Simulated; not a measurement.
# Be2Sb2, r2SCAN: a self-consistent calculation at fixed positions

Program: an electronic-structure code (development build), plane waves with its own PAW datasets. The cell is a known structure type with other elements put in, at an estimated volume. It was generated, and needn't be a real material.

## Input

Lengths are in Å, energies in eV and positions fractional. Keys for the starting density, mixing and convergence are left out.

```yaml
crystal:
  lattice:
    - [2.009193, 3.480021, 0.0]
    - [-2.009193, 3.480021, 0.0]
    - [0.0, 0.0, 5.321328]
  atoms:
    - { symbol: Be, position: [0.0, 0.0, 0.0] }
    - { symbol: Be, position: [0.0, 0.0, 0.5] }
    - { symbol: Sb, position: [0.33333, 0.33334, 0.25] }
    - { symbol: Sb, position: [0.66666, 0.66667, 0.75] }
kpoints:
  mp_grid: { grid: [5, 5, 4], shift: [0.0, 0.0, 0.5] }
magnetization:
  spin_polarized: false
scf:
  occupations: { method: cold, width: 0.0685 }
  lower_state_search: "off"
hamiltonian:
  pseudopotentials: { kind: paw }
  xc: r2scan
basis:
  ecutwfc: 500
```

## Result

- Free energy: -13183.7300 eV per cell, -3295.9325 eV per atom (its zero depends on the PAW datasets)
- Energy extrapolated to zero smearing: -13183.7300 eV per cell
- Valence electrons: 34
- k-points at the start of the run: 10
- Spin: not polarised

Electrons near each atom are the smooth valence density's integral over a sphere (radii in Å: Be 1.31, Sb 1.40). The spheres may overlap, only waves up to 11 Å⁻¹ are summed, and the values aren't ionic charges.

| Atom | Electrons |
|---|---|
| Be 1 | 1.71 |
| Be 2 | 1.71 |
| Sb 3 | 13.13 |
| Sb 4 | 13.13 |

Long-wave Fourier components of the smooth valence density, as its integral over the cell times exp(-iG·r), in electrons:

| h k l | d, Å | Re | Im |
|---|---|---|---|
| 0 1 0 | 3.480 | -8.41 | 0.00 |
| 1 0 0 | 3.480 | -8.41 | 0.00 |
| 1 1 0 | 3.480 | -8.41 | 0.00 |
| 0 1 1 | 2.913 | -15.0 | 0.00 |
| 0 1 -1 | 2.913 | 15.0 | 0.00 |
| 1 0 1 | 2.913 | -15.0 | 0.00 |
| 1 0 -1 | 2.913 | 15.0 | 0.00 |
| 1 1 1 | 2.913 | 15.0 | 0.00 |
| 1 1 -1 | 2.913 | -15.0 | 0.00 |
| 0 0 2 | 2.661 | -15.3 | 0.00 |
| 0 1 2 | 2.114 | 6.28 | 0.00 |
| 0 1 -2 | 2.114 | 6.28 | 0.00 |
| 1 0 2 | 2.114 | 6.28 | 0.00 |
| 1 0 -2 | 2.114 | 6.28 | 0.00 |

This state isn't known to be the ground state.
